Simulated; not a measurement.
# Tb2Ge4Co4, PBE: a self-consistent calculation at fixed positions

Program: an electronic-structure code (development build), plane waves with its own PAW datasets. The cell matches entry 1006162 of the Crystallography Open Database, at 1.037 times its volume per atom.

## Input

Lengths are in Å, energies in eV and positions fractional. Keys for the starting density, mixing and convergence are left out.

```yaml
crystal:
  lattice:
    - [0.0, 4.02753671, 0.0]
    - [2.01376836, -2.01376836, 5.1141315]
    - [-4.02753671, 0.0, 10.228263]
  atoms:
    - { symbol: Tb, position: [0.0, 0.0, 0.0], spin: -6.0 }
    - { symbol: Tb, position: [0.5, 0.0, 0.5], spin: -6.0 }
    - { symbol: Ge, position: [0.18625, 0.3725, 0.18625] }
    - { symbol: Ge, position: [0.68625, 0.3725, 0.68625] }
    - { symbol: Ge, position: [0.31375, 0.6275, 0.31375] }
    - { symbol: Ge, position: [0.81375, 0.6275, 0.81375] }
    - { symbol: Co, position: [0.125, 0.25, 0.625], spin: 3.0 }
    - { symbol: Co, position: [0.625, 0.25, 0.125], spin: 3.0 }
    - { symbol: Co, position: [0.375, 0.75, 0.875], spin: 3.0 }
    - { symbol: Co, position: [0.875, 0.75, 0.375], spin: 3.0 }
kpoints:
  mp_grid: { grid: [5, 5, 3], shift: [0.0, 0.0, 0.5] }
magnetization:
  spin_polarized: true
scf:
  occupations: { method: fermi_dirac }
hamiltonian:
  pseudopotentials: { kind: paw }
  xc: pbe
basis:
  ecutwfc: 420
```

## Result

- Free energy: -57578.0176 eV per cell, -5757.8018 eV per atom (its zero depends on the PAW datasets)
- Energy extrapolated to zero smearing: -57577.7402 eV per cell
- Valence electrons: 162
- k-points at the start of the run: 24
- Spin: collinear
- Total spin moment of the cell: about -12.3 μB

Electrons near each atom are the smooth valence density's integral over a sphere (radii in Å: Tb 1.40, Ge 1.40, Co 1.39). The spheres may overlap, only waves up to 11 Å⁻¹ are summed, and the values aren't ionic charges. The spin moments are the program's own, from other spheres that don't overlap.

| Atom | Electrons | Spin moment, μB |
|---|---|---|
| Tb 1 | 16.73 | -5.85 |
| Tb 2 | 16.73 | -5.85 |
| Ge 3 | 13.31 | 0.01 |
| Ge 4 | 13.31 | 0.01 |
| Ge 5 | 13.31 | 0.01 |
| Ge 6 | 13.31 | 0.01 |
| Co 7 | 16.78 | -0.14 |
| Co 8 | 16.78 | -0.14 |
| Co 9 | 16.78 | -0.14 |
| Co 10 | 16.78 | -0.14 |

Long-wave Fourier components of the smooth valence density, as its integral over the cell times exp(-iG·r), in electrons:

| h k l | d, Å | Re | Im |
|---|---|---|---|
| 0 1 2 | 5.114 | -31.4 | 0.00 |
| 0 1 0 | 3.748 | -3.37 | 0.00 |
| 0 0 2 | 3.748 | -3.36 | 0.00 |
| 1 0 1 | 3.748 | -3.37 | 0.00 |
| 1 -1 -1 | 3.748 | -3.37 | 0.00 |
| 1 -1 1 | 2.848 | 10.4 | 0.00 |
| 1 0 -1 | 2.848 | 10.4 | 0.00 |
| 0 2 2 | 2.602 | 46.6 | 0.00 |
| 0 1 4 | 2.602 | 46.6 | 0.00 |
| 1 1 3 | 2.602 | 46.6 | 0.00 |
| 1 -2 -3 | 2.602 | 46.6 | 0.00 |
| 0 2 4 | 2.557 | 30.7 | 0.00 |
| 1 1 1 | 2.488 | 63.6 | 0.00 |
| 1 -2 -1 | 2.488 | 63.6 | 0.00 |

This state isn't known to be the ground state. An open f shell has many self-consistent states, and a run often ends in a higher one.
